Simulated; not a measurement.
# Pb4Cl12W2Ru, PBE: a self-consistent calculation at fixed positions

Program: an electronic-structure code (development build), plane waves with its own PAW datasets. The cell is a crystal's, with a point defect. It was generated, and needn't be a real material.

## Input

Lengths are in Å, energies in eV and positions fractional. Keys for the starting density, mixing and convergence are left out.

```yaml
crystal:
  lattice:
    - [-4.849421, 9.767603, 4.813012]
    - [4.94884, 0.019029, 4.874373]
    - [4.96762, 4.942776, 0.00025]
  atoms:
    - { symbol: Pb, position: [0.113592, 0.380117, 0.266207] }
    - { symbol: Pb, position: [0.625486, 0.857598, 0.256355] }
    - { symbol: Pb, position: [0.38165, 0.101487, 0.747771] }
    - { symbol: Pb, position: [0.872988, 0.60372, 0.770578] }
    - { symbol: Cl, position: [0.386824, 0.617697, 0.246705] }
    - { symbol: Cl, position: [0.880736, 0.093591, 0.248956] }
    - { symbol: Cl, position: [0.131437, 0.86906, 0.230936] }
    - { symbol: Cl, position: [0.611444, 0.368135, 0.231698] }
    - { symbol: Cl, position: [0.108853, 0.852866, 0.760622] }
    - { symbol: Cl, position: [0.619256, 0.368821, 0.764087] }
    - { symbol: Cl, position: [0.378408, 0.608934, 0.783247] }
    - { symbol: Cl, position: [0.874369, 0.100182, 0.780656] }
    - { symbol: Cl, position: [0.112619, 0.3636, 0.772374] }
    - { symbol: Cl, position: [0.606171, 0.873539, 0.760967] }
    - { symbol: Cl, position: [0.375044, 0.120444, 0.258112] }
    - { symbol: Cl, position: [0.876933, 0.634019, 0.2477] }
    - { symbol: W, position: [0.001896, 0.991587, 0.996958] }
    - { symbol: W, position: [0.503161, 0.474843, 0.007006] }
    - { symbol: Ru, position: [0.733937, 0.150346, 0.539173] }
kpoints:
  mp_grid: { grid: [2, 3, 3], shift: [0.5, 0.0, 0.0] }
magnetization:
  spin_polarized: false
scf:
  occupations: { method: fermi_dirac }
  lower_state_search: "off"
hamiltonian:
  pseudopotentials: { kind: paw }
  xc: pbe
basis:
  ecutwfc: 420
```

## Result

- Free energy: -87232.5378 eV per cell, -4591.1862 eV per atom (its zero depends on the PAW datasets)
- Energy extrapolated to zero smearing: -87232.1876 eV per cell
- Valence electrons: 184
- k-points at the start of the run: 9
- Spin: not polarised

Electrons near each atom are the smooth valence density's integral over a sphere (radii in Å: Pb 1.40, Cl 1.28, W 1.40, Ru 1.40). The spheres may overlap, only waves up to 11 Å⁻¹ are summed, and the values aren't ionic charges.

| Atom | Electrons |
|---|---|
| Pb 1 | 11.69 |
| Pb 2 | 11.73 |
| Pb 3 | 11.70 |
| Pb 4 | 11.72 |
| Cl 5 | 6.22 |
| Cl 6 | 6.33 |
| Cl 7 | 6.22 |
| Cl 8 | 6.42 |
| Cl 9 | 6.23 |
| Cl 10 | 6.31 |
| Cl 11 | 6.27 |
| Cl 12 | 6.32 |
| Cl 13 | 6.25 |
| Cl 14 | 6.68 |
| Cl 15 | 6.25 |
| Cl 16 | 6.27 |
| W 17 | 12.65 |
| W 18 | 12.78 |
| Ru 19 | 15.30 |

Long-wave Fourier components of the smooth valence density, as its integral over the cell times exp(-iG·r), in electrons:

| h k l | d, Å | Re | Im |
|---|---|---|---|
| 1 0 0 | 11.216 | -2.08 | 16.3 |
| 0 1 1 | 5.968 | -4.87 | 14.3 |
| 1 0 1 | 5.946 | -1.46 | -11.8 |
| 0 1 0 | 5.886 | 8.10 | -9.66 |
| 1 1 1 | 5.684 | 15.9 | -4.46 |
| 0 0 1 | 5.684 | 14.9 | 2.79 |
| 1 -1 0 | 5.656 | 9.88 | 4.05 |
| 2 0 0 | 5.608 | 17.3 | -2.99 |
| 1 -1 -1 | 4.933 | 13.7 | -2.59 |
| 2 0 1 | 4.908 | 14.2 | 1.22 |
| 1 1 0 | 4.859 | 10.4 | 9.50 |
| 1 0 -1 | 4.494 | 5.46 | -10.7 |
| 2 -1 0 | 4.492 | -5.75 | -6.82 |
| 2 1 1 | 4.484 | 4.96 | -9.22 |

This state isn't known to be the ground state.
